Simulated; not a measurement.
# La2Ni4, PBEsol with spin-orbit coupling: a self-consistent calculation at fixed positions

Program: an electronic-structure code (development build), plane waves with its own PAW datasets. The cell is a known structure type with other elements put in, then strained and with its atoms displaced. It was generated, and needn't be a real material.

## Input

Lengths are in Å, energies in eV and positions fractional. Keys for the starting density, mixing and convergence are left out.

```yaml
crystal:
  lattice:
    - [-0.141832, 3.776634, 3.933266]
    - [3.618957, 0.017927, 3.773506]
    - [3.613336, 3.611253, 0.023548]
  atoms:
    - { symbol: La, position: [0.00534, 0.999718, 0.985656] }
    - { symbol: La, position: [0.245308, 0.254068, 0.250817] }
    - { symbol: Ni, position: [0.63148, 0.620117, 0.623559], spin: 2, spin_axis: [0.7073, 0.7069, 0.00461] }
    - { symbol: Ni, position: [0.136206, 0.616286, 0.617531], spin: 2, spin_axis: [0.7073, 0.7069, 0.00461] }
    - { symbol: Ni, position: [0.63243, 0.624077, 0.123005], spin: 2, spin_axis: [0.7073, 0.7069, 0.00461] }
    - { symbol: Ni, position: [0.625603, 0.116604, 0.626827], spin: 2, spin_axis: [0.7073, 0.7069, 0.00461] }
kpoints:
  mp_grid: { grid: [4, 4, 4], shift: [0.5, 0.5, 0.0] }
magnetization:
  noncollinear: true
  spin_orbit: true
scf:
  occupations: { method: fermi_dirac }
hamiltonian:
  pseudopotentials: { kind: paw_fr }
  xc: pbesol
basis:
  ecutwfc: 420
```

## Result

- Free energy: -35555.7030 eV per cell, -5925.9505 eV per atom (its zero depends on the PAW datasets)
- Energy extrapolated to zero smearing: -35555.6421 eV per cell
- Valence electrons: 94
- k-points at the start of the run: 64
- Spin: spinor wavefunctions, with every site's spin moment under 0.01 μB

Electrons near each atom are the smooth valence density's integral over a sphere (radii in Å: La 1.40, Ni 1.38). The spheres may overlap, only waves up to 11 Å⁻¹ are summed, and the values aren't ionic charges.

| Atom | Electrons |
|---|---|
| La 1 | 8.43 |
| La 2 | 8.43 |
| Ni 3 | 17.59 |
| Ni 4 | 17.56 |
| Ni 5 | 17.59 |
| Ni 6 | 17.58 |

Long-wave Fourier components of the smooth valence density, as its integral over the cell times exp(-iG·r), in electrons:

| h k l | d, Å | Re | Im |
|---|---|---|---|
| 1 0 0 | 4.493 | -15.1 | 15.6 |
| 1 1 1 | 4.270 | -15.1 | -15.7 |
| 0 1 0 | 4.250 | -16.2 | 15.2 |
| 0 0 1 | 4.235 | -16.0 | 15.8 |
| 1 1 0 | 3.836 | -1.28 | -0.22 |
| 0 1 1 | 3.683 | 1.20 | 0.75 |
| 1 0 1 | 3.680 | 0.15 | 0.17 |
| 2 1 1 | 2.721 | 6.57 | 0.69 |
| 1 0 -1 | 2.704 | 6.56 | 1.44 |
| 1 -1 0 | 2.655 | 6.33 | 0.80 |
| 1 2 1 | 2.612 | 6.04 | -0.61 |
| 0 1 -1 | 2.595 | 5.94 | -0.67 |
| 1 1 2 | 2.554 | 5.66 | 1.80 |
| 2 1 0 | 2.360 | 21.2 | 16.7 |

This state isn't known to be the ground state.
